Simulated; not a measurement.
# La2B4C4, revPBE0: a self-consistent calculation at fixed positions

Program: an electronic-structure code (development build), plane waves with its own PAW datasets. The cell matches entry 1526157 of the Crystallography Open Database, at 1.014 times its volume per atom.

## Input

Lengths are in Å, energies in eV and positions fractional. Keys for the starting density, mixing and convergence are left out.

```yaml
crystal:
  lattice:
    - [5.426983, 0.0, 0.0]
    - [0.0, 5.426983, 0.0]
    - [0.0, 0.0, 3.977008]
  atoms:
    - { symbol: La, position: [0.0, 0.0, 0.0] }
    - { symbol: La, position: [0.5, 0.5, 0.0] }
    - { symbol: B, position: [0.3613, 0.8613, 0.5] }
    - { symbol: B, position: [0.1387, 0.3613, 0.5] }
    - { symbol: B, position: [0.6387, 0.1387, 0.5] }
    - { symbol: B, position: [0.8613, 0.6387, 0.5] }
    - { symbol: C, position: [0.1601, 0.6601, 0.5] }
    - { symbol: C, position: [0.3399, 0.1601, 0.5] }
    - { symbol: C, position: [0.8399, 0.3399, 0.5] }
    - { symbol: C, position: [0.6601, 0.8399, 0.5] }
kpoints:
  mp_grid: { grid: [2, 2, 3], shift: [0, 0, 0] }
magnetization:
  spin_polarized: false
scf:
  occupations: { method: fermi_dirac }
hamiltonian:
  pseudopotentials: { kind: paw }
  xc: revpbe0
basis:
  ecutwfc: 420
```

## Result

The hybrid ran on the mesh above. Its free energy and density were then corrected to a 4×4×5 mesh, by adding the change that a revPBE run showed between the two meshes.

- Free energy: -14155.3075 eV per cell, -1415.5308 eV per atom (its zero depends on the PAW datasets)
- Valence electrons: 50
- k-points at the start of the run: 6
- Spin: not polarised

Electrons near each atom are the smooth valence density's integral over a sphere (radii in Å: La 1.40, B 1.15, C 1.06). The spheres may overlap, only waves up to 11 Å⁻¹ are summed, and the values aren't ionic charges.

| Atom | Electrons |
|---|---|
| La 1 | 8.23 |
| La 2 | 8.23 |
| B 3 | 3.70 |
| B 4 | 3.70 |
| B 5 | 3.70 |
| B 6 | 3.70 |
| C 7 | 4.25 |
| C 8 | 4.25 |
| C 9 | 4.25 |
| C 10 | 4.25 |

Long-wave Fourier components of the smooth valence density, as its integral over the cell times exp(-iG·r), in electrons:

| h k l | d, Å | Re | Im |
|---|---|---|---|
| 0 0 1 | 3.977 | -7.96 | 0.00 |
| 1 1 0 | 3.837 | 4.88 | 0.00 |
| 1 -1 0 | 3.837 | 4.88 | 0.00 |
| 1 1 1 | 2.761 | 11.3 | 0.00 |
| 1 1 -1 | 2.761 | 11.3 | 0.00 |
| 1 -1 1 | 2.761 | 11.3 | 0.00 |
| 1 -1 -1 | 2.761 | 11.3 | 0.00 |
| 0 2 0 | 2.713 | 1.84 | 0.00 |
| 2 0 0 | 2.713 | 1.84 | 0.00 |
| 1 2 0 | 2.427 | -2.91 | 0.00 |
| 1 -2 0 | 2.427 | 2.91 | 0.00 |
| 2 1 0 | 2.427 | 2.91 | 0.00 |
| 2 -1 0 | 2.427 | -2.91 | 0.00 |
| 0 2 1 | 2.241 | 7.54 | 0.00 |

This state isn't known to be the ground state.
